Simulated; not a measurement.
# MgRhF6, PBEsol with spin-orbit coupling: a self-consistent calculation at fixed positions

Program: an electronic-structure code (development build), plane waves with its own PAW datasets. The cell is a known structure type with other elements put in, at an estimated volume. It was generated, and needn't be a real material.

## Input

Lengths are in Å, energies in eV and positions fractional. Keys for the starting density, mixing and convergence are left out.

```yaml
crystal:
  lattice:
    - [2.471623, 4.280973, 0.0]
    - [-2.471623, 4.280973, 0.0]
    - [-2.471623, 1.426988, 4.381438]
  atoms:
    - { symbol: Mg, position: [0.0, 0.0, 0.0] }
    - { symbol: Rh, position: [0.5, 0.0, 0.5], spin: 1, spin_axis: [0.5, 0.86603, 0.0] }
    - { symbol: F, position: [0.239, 0.859, 0.76] }
    - { symbol: F, position: [0.902, 0.479, 0.76] }
    - { symbol: F, position: [0.619, 0.142, 0.76] }
    - { symbol: F, position: [0.761, 0.141, 0.24] }
    - { symbol: F, position: [0.098, 0.521, 0.24] }
    - { symbol: F, position: [0.381, 0.858, 0.24] }
kpoints:
  mp_grid: { grid: [5, 5, 4], shift: [0.0, 0.0, 0.5] }
magnetization:
  noncollinear: true
  spin_orbit: true
scf:
  occupations: { method: fermi_dirac }
hamiltonian:
  pseudopotentials: { kind: paw_fr }
  xc: pbesol
basis:
  ecutwfc: 420
```

## Result

- Free energy: -13055.7410 eV per cell, -1631.9676 eV per atom (its zero depends on the PAW datasets)
- Energy extrapolated to zero smearing: -13055.6564 eV per cell
- Valence electrons: 69
- k-points at the start of the run: 50
- Spin: spinor wavefunctions
- Total spin moment of the cell: about (0.8, -0.3, 0.0) μB

Electrons near each atom are the smooth valence density's integral over a sphere (radii in Å: Mg 1.40, Rh 1.40, F 0.96). The spheres may overlap, only waves up to 11 Å⁻¹ are summed, and the values aren't ionic charges. The spin moments are the program's own, under a smooth weight round each atom that overlaps its neighbours', so an atom can show some of a neighbour's spin and they needn't add up to the total.

| Atom | Electrons | Spin moment (x, y, z), μB |
|---|---|---|
| Mg 1 | 11.12 | 0.01, -0.01, 0.00 |
| Rh 2 | 16.32 | 0.45, -0.16, 0.02 |
| F 3 | 6.69 | 0.06, -0.02, 0.00 |
| F 4 | 6.69 | 0.07, -0.02, 0.01 |
| F 5 | 6.69 | 0.06, -0.02, 0.00 |
| F 6 | 6.69 | 0.06, -0.02, 0.00 |
| F 7 | 6.69 | 0.07, -0.02, 0.01 |
| F 8 | 6.69 | 0.06, -0.02, 0.00 |

Long-wave Fourier components of the smooth valence density, as its integral over the cell times exp(-iG·r), in electrons:

| h k l | d, Å | Re | Im |
|---|---|---|---|
| 0 0 1 | 4.381 | -2.58 | 0.00 |
| 0 1 1 | 4.071 | -2.79 | 0.00 |
| 1 0 0 | 4.071 | -2.79 | 0.00 |
| 1 1 0 | 4.071 | -2.79 | 0.00 |
| 1 0 -1 | 3.587 | 22.4 | 0.00 |
| 0 1 0 | 3.587 | 22.4 | 0.00 |
| 1 1 1 | 3.587 | 22.4 | 0.00 |
| 1 1 -1 | 2.607 | 13.3 | 0.00 |
| 0 1 2 | 2.607 | 13.3 | 0.00 |
| 1 0 1 | 2.607 | 13.3 | 0.00 |
| 1 -1 -1 | 2.472 | 1.27 | 0.00 |
| 1 2 1 | 2.472 | 1.27 | 0.00 |
| 2 1 0 | 2.472 | 1.27 | 0.00 |
| 0 1 -1 | 2.240 | -2.66 | 0.00 |

This state isn't known to be the ground state.
